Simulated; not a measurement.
# Co2Si2S7, PBE: a self-consistent calculation at fixed positions

Program: an electronic-structure code (development build), plane waves with its own PAW datasets. The cell is a known structure type with other elements put in, at an estimated volume. It was generated, and needn't be a real material.

## Input

Lengths are in Å, energies in eV and positions fractional. Keys for the starting density, mixing and convergence are left out.

```yaml
crystal:
  lattice:
    - [-5.421662, 0.0, 0.0]
    - [-0.867262, -5.108874, 3.883092]
    - [-0.867262, 5.108874, 3.883092]
  atoms:
    - { symbol: Co, position: [0.5, 0.3074, 0.6926] }
    - { symbol: Co, position: [0.5, 0.6926, 0.3074] }
    - { symbol: Si, position: [0.088, 0.213, 0.213] }
    - { symbol: Si, position: [0.912, 0.787, 0.787] }
    - { symbol: S, position: [0.786, 0.369, 0.369] }
    - { symbol: S, position: [0.214, 0.631, 0.631] }
    - { symbol: S, position: [0.272, 0.077, 0.373] }
    - { symbol: S, position: [0.728, 0.627, 0.923] }
    - { symbol: S, position: [0.728, 0.923, 0.627] }
    - { symbol: S, position: [0.272, 0.373, 0.077] }
    - { symbol: S, position: [0.0, 0.0, 0.0] }
kpoints:
  mp_grid: { grid: [4, 3, 3], shift: [0.5, 0.0, 0.0] }
magnetization:
  spin_polarized: false
scf:
  occupations: { method: methfessel_paxton, width: 0.0188 }
  lower_state_search: "off"
hamiltonian:
  pseudopotentials: { kind: paw }
  xc: pbe
basis:
  ecutwfc: 420
```

## Result

- Free energy: -17828.5764 eV per cell, -1620.7797 eV per atom (its zero depends on the PAW datasets)
- Energy extrapolated to zero smearing: -17828.5763 eV per cell
- Valence electrons: 84
- k-points at the start of the run: 12
- Spin: not polarised

Electrons near each atom are the smooth valence density's integral over a sphere (radii in Å: Co 1.39, Si 1.40, S 1.32). The spheres may overlap, only waves up to 11 Å⁻¹ are summed, and the values aren't ionic charges.

| Atom | Electrons |
|---|---|
| Co 1 | 16.04 |
| Co 2 | 16.04 |
| Si 3 | 6.25 |
| Si 4 | 6.25 |
| S 5 | 5.60 |
| S 6 | 5.60 |
| S 7 | 5.59 |
| S 8 | 5.59 |
| S 9 | 5.59 |
| S 10 | 5.59 |
| S 11 | 5.99 |

Long-wave Fourier components of the smooth valence density, as its integral over the cell times exp(-iG·r), in electrons:

| h k l | d, Å | Re | Im |
|---|---|---|---|
| 0 0 1 | 6.183 | -9.55 | 0.00 |
| 0 1 0 | 6.183 | -9.55 | 0.00 |
| 1 0 0 | 5.291 | -21.6 | 0.00 |
| 0 1 -1 | 5.109 | -9.09 | 0.00 |
| 1 0 1 | 4.417 | 7.65 | 0.00 |
| 1 1 0 | 4.417 | 7.65 | 0.00 |
| 0 1 1 | 3.883 | 13.6 | 0.00 |
| 1 0 -1 | 3.714 | 17.5 | 0.00 |
| 1 -1 0 | 3.714 | 17.5 | 0.00 |
| 1 1 -1 | 3.675 | 28.8 | 0.00 |
| 1 -1 1 | 3.675 | 28.8 | 0.00 |
| 1 1 1 | 3.518 | -35.5 | 0.00 |
| 0 1 -2 | 3.119 | 20.5 | 0.00 |
| 0 2 -1 | 3.119 | 20.5 | 0.00 |

This state isn't known to be the ground state.
